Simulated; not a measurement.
# ReF6Rb2, r2SCAN: a self-consistent calculation at fixed positions

Program: an electronic-structure code (development build), plane waves with its own PAW datasets. The cell is a slab in vacuum. It was generated, and needn't be a real material.

## Input

Lengths are in Å, energies in eV and positions fractional. Keys for the starting density, mixing and convergence are left out.

```yaml
crystal:
  lattice:
    - [5.820367, 0.0, 0.0]
    - [-0.263734, 4.560182, 0.0]
    - [0.0, 0.0, 16.1054]
  atoms:
    - { symbol: Re, position: [0.117591, 0.974426, 0.072959] }
    - { symbol: F, position: [0.099606, 0.179624, 0.178291] }
    - { symbol: F, position: [0.352335, 0.200868, 0.02421] }
    - { symbol: F, position: [0.891561, 0.227103, 0.027286] }
    - { symbol: F, position: [0.351138, 0.75467, 0.127104] }
    - { symbol: F, position: [0.878612, 0.753973, 0.124806] }
    - { symbol: F, position: [0.609939, 0.742118, 0.292453] }
    - { symbol: Rb, position: [0.601954, 0.272208, 0.181059] }
    - { symbol: Rb, position: [0.100037, 0.689221, 0.290027] }
kpoints:
  mp_grid: { grid: [3, 4, 1], shift: [0.0, 0.5, 0.0] }
magnetization:
  spin_polarized: false
scf:
  occupations: { method: fermi_dirac, width: 0.1308 }
  lower_state_search: "off"
hamiltonian:
  pseudopotentials: { kind: paw }
  xc: r2scan
basis:
  ecutwfc: 500
```

## Result

- Free energy: -22298.1383 eV per cell, -2477.5709 eV per atom (its zero depends on the PAW datasets)
- Energy extrapolated to zero smearing: -22297.9796 eV per cell
- Valence electrons: 75
- k-points at the start of the run: 6
- Spin: not polarised

Electrons near each atom are the smooth valence density's integral over a sphere (radii in Å: Re 1.40, F 0.96, Rb 1.40). The spheres may overlap, only waves up to 11 Å⁻¹ are summed, and the values aren't ionic charges.

| Atom | Electrons |
|---|---|
| Re 1 | 14.29 |
| F 2 | 6.75 |
| F 3 | 6.77 |
| F 4 | 6.73 |
| F 5 | 6.75 |
| F 6 | 6.79 |
| F 7 | 6.68 |
| Rb 8 | 7.47 |
| Rb 9 | 7.45 |

Long-wave Fourier components of the smooth valence density, as its integral over the cell times exp(-iG·r), in electrons:

| h k l | d, Å | Re | Im |
|---|---|---|---|
| 0 0 1 | 16.105 | 39.3 | -47.9 |
| 0 0 2 | 8.053 | -1.28 | -32.7 |
| 1 0 0 | 5.811 | 10.9 | -9.28 |
| 1 0 1 | 5.466 | 6.15 | -13.6 |
| 1 0 -1 | 5.466 | 13.4 | -4.15 |
| 0 0 3 | 5.369 | 0.94 | -14.0 |
| 1 0 2 | 4.712 | -1.32 | -14.3 |
| 1 0 -2 | 4.712 | 13.6 | 2.50 |
| 0 1 0 | 4.560 | 13.2 | 2.54 |
| 0 1 1 | 4.388 | 22.9 | -14.5 |
| 0 1 -1 | 4.388 | 4.89 | -5.31 |
| 0 0 4 | 4.026 | -1.46 | -15.7 |
| 0 1 2 | 3.968 | 4.98 | -25.2 |
| 0 1 -2 | 3.968 | 14.1 | -1.81 |

This state isn't known to be the ground state.
